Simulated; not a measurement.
# DyPb3, PBE: a self-consistent calculation at fixed positions

Program: an electronic-structure code (development build), plane waves with its own PAW datasets. The cell matches entry 1524912 of the Crystallography Open Database, at 1.038 times its volume per atom.

## Input

Lengths are in Å, energies in eV and positions fractional. Keys for the starting density, mixing and convergence are left out.

```yaml
crystal:
  lattice:
    - [4.866468, 0.0, 0.0]
    - [0.0, 4.866468, 0.0]
    - [0.0, 0.0, 4.866468]
  atoms:
    - { symbol: Dy, position: [0.0, 0.0, 0.0] }
    - { symbol: Pb, position: [0.0, 0.5, 0.5] }
    - { symbol: Pb, position: [0.5, 0.0, 0.5] }
    - { symbol: Pb, position: [0.5, 0.5, 0.0] }
kpoints:
  mp_grid: { grid: [4, 4, 4], shift: [0.0, 0.0, 0.0] }
magnetization:
  spin_polarized: false
scf:
  occupations: { method: fermi_dirac }
  lower_state_search: "off"
hamiltonian:
  pseudopotentials: { kind: paw }
  xc: pbe
basis:
  ecutwfc: 420
```

## Result

- Free energy: -46322.5895 eV per cell, -11580.6474 eV per atom (its zero depends on the PAW datasets)
- Energy extrapolated to zero smearing: -46322.2006 eV per cell
- Valence electrons: 62
- k-points at the start of the run: 10
- Spin: not polarised

Electrons near each atom are the smooth valence density's integral over a sphere (radii in Å: Dy 1.40, Pb 1.40). The spheres may overlap, only waves up to 11 Å⁻¹ are summed, and the values aren't ionic charges.

| Atom | Electrons |
|---|---|
| Dy 1 | 17.86 |
| Pb 2 | 12.04 |
| Pb 3 | 12.04 |
| Pb 4 | 12.04 |

Long-wave Fourier components of the smooth valence density, as its integral over the cell times exp(-iG·r), in electrons:

| h k l | d, Å | Re | Im |
|---|---|---|---|
| 0 0 1 | 4.867 | 5.56 | 0.00 |
| 0 1 0 | 4.867 | 5.56 | 0.00 |
| 1 0 0 | 4.867 | 5.56 | 0.00 |
| 0 1 1 | 3.441 | 5.26 | 0.00 |
| 0 1 -1 | 3.441 | 5.26 | 0.00 |
| 1 0 1 | 3.441 | 5.26 | 0.00 |
| 1 0 -1 | 3.441 | 5.26 | 0.00 |
| 1 1 0 | 3.441 | 5.26 | 0.00 |
| 1 -1 0 | 3.441 | 5.26 | 0.00 |
| 1 1 1 | 2.810 | 32.9 | 0.00 |
| 1 1 -1 | 2.810 | 32.9 | 0.00 |
| 1 -1 1 | 2.810 | 32.9 | 0.00 |
| 1 -1 -1 | 2.810 | 32.9 | 0.00 |
| 0 0 2 | 2.433 | 28.1 | 0.00 |

This state isn't known to be the ground state.
